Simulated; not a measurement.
# Ag2F6Rb2, PBE: a self-consistent calculation at fixed positions

Program: an electronic-structure code (development build), plane waves with its own PAW datasets. The cell is strained, with displaced atoms. It was generated, and needn't be a real material.

## Input

Lengths are in Å, energies in eV and positions fractional. Keys for the starting density, mixing and convergence are left out.

```yaml
crystal:
  lattice:
    - [-3.096382, 3.09334, 4.191503]
    - [3.174329, -3.087413, 4.24556]
    - [3.09276, 3.08379, -4.187054]
  atoms:
    - { symbol: Ag, position: [0.480836, 0.003991, 0.49497] }
    - { symbol: Ag, position: [0.026831, 0.492043, 0.478325] }
    - { symbol: F, position: [0.719387, 0.231753, 0.503134] }
    - { symbol: F, position: [0.258224, 0.766333, 0.501339] }
    - { symbol: Rb, position: [0.256642, 0.254816, 0.954276] }
    - { symbol: Rb, position: [0.725389, 0.709422, 0.983833] }
    - { symbol: F, position: [0.747243, 0.238966, 0.967393] }
    - { symbol: F, position: [0.229779, 0.285262, 0.499054] }
    - { symbol: F, position: [0.247187, 0.743725, 0.020925] }
    - { symbol: F, position: [0.821559, 0.755192, 0.508622] }
kpoints:
  mp_grid: { grid: [4, 4, 4], shift: [0.5, 0.5, 0.5] }
magnetization:
  spin_polarized: false
scf:
  occupations: { method: fermi_dirac }
  lower_state_search: "off"
hamiltonian:
  pseudopotentials: { kind: paw }
  xc: pbe
basis:
  ecutwfc: 420
```

## Result

- Free energy: -26566.5218 eV per cell, -2656.6522 eV per atom (its zero depends on the PAW datasets)
- Energy extrapolated to zero smearing: -26566.4922 eV per cell
- Valence electrons: 98
- k-points at the start of the run: 32
- Spin: not polarised

Electrons near each atom are the smooth valence density's integral over a sphere (radii in Å: Ag 1.40, F 0.96, Rb 1.40). The spheres may overlap, only waves up to 11 Å⁻¹ are summed, and the values aren't ionic charges.

| Atom | Electrons |
|---|---|
| Ag 1 | 18.34 |
| Ag 2 | 18.46 |
| F 3 | 6.70 |
| F 4 | 6.74 |
| Rb 5 | 7.47 |
| Rb 6 | 7.46 |
| F 7 | 6.68 |
| F 8 | 6.79 |
| F 9 | 6.67 |
| F 10 | 6.67 |

Long-wave Fourier components of the smooth valence density, as the integral over the cell of the density times exp(-iG·r), in electrons:

| h k l | d, Å | Re | Im |
|---|---|---|---|
| 0 1 0 | 5.076 | -1.46 | -1.20 |
| 1 0 0 | 4.987 | 0.73 | -5.29 |
| 1 0 -1 | 4.986 | -1.26 | 6.98 |
| 0 1 -1 | 4.981 | -4.90 | -0.46 |
| 1 -1 0 | 4.402 | -31.6 | -0.34 |
| 0 0 1 | 4.396 | -31.5 | 0.71 |
| 1 1 -1 | 4.218 | 30.8 | -6.45 |
| 1 -1 -1 | 3.133 | 23.0 | -3.40 |
| 1 -1 1 | 3.089 | 23.7 | 3.56 |
| 1 1 0 | 3.065 | -22.1 | 3.62 |
| 0 2 -1 | 3.064 | -23.0 | -1.75 |
| 2 0 -1 | 3.027 | -22.9 | 2.66 |
| 1 1 -2 | 3.023 | -21.3 | 9.77 |
| 1 -2 0 | 2.666 | -7.35 | -5.28 |

This state isn't known to be the ground state.
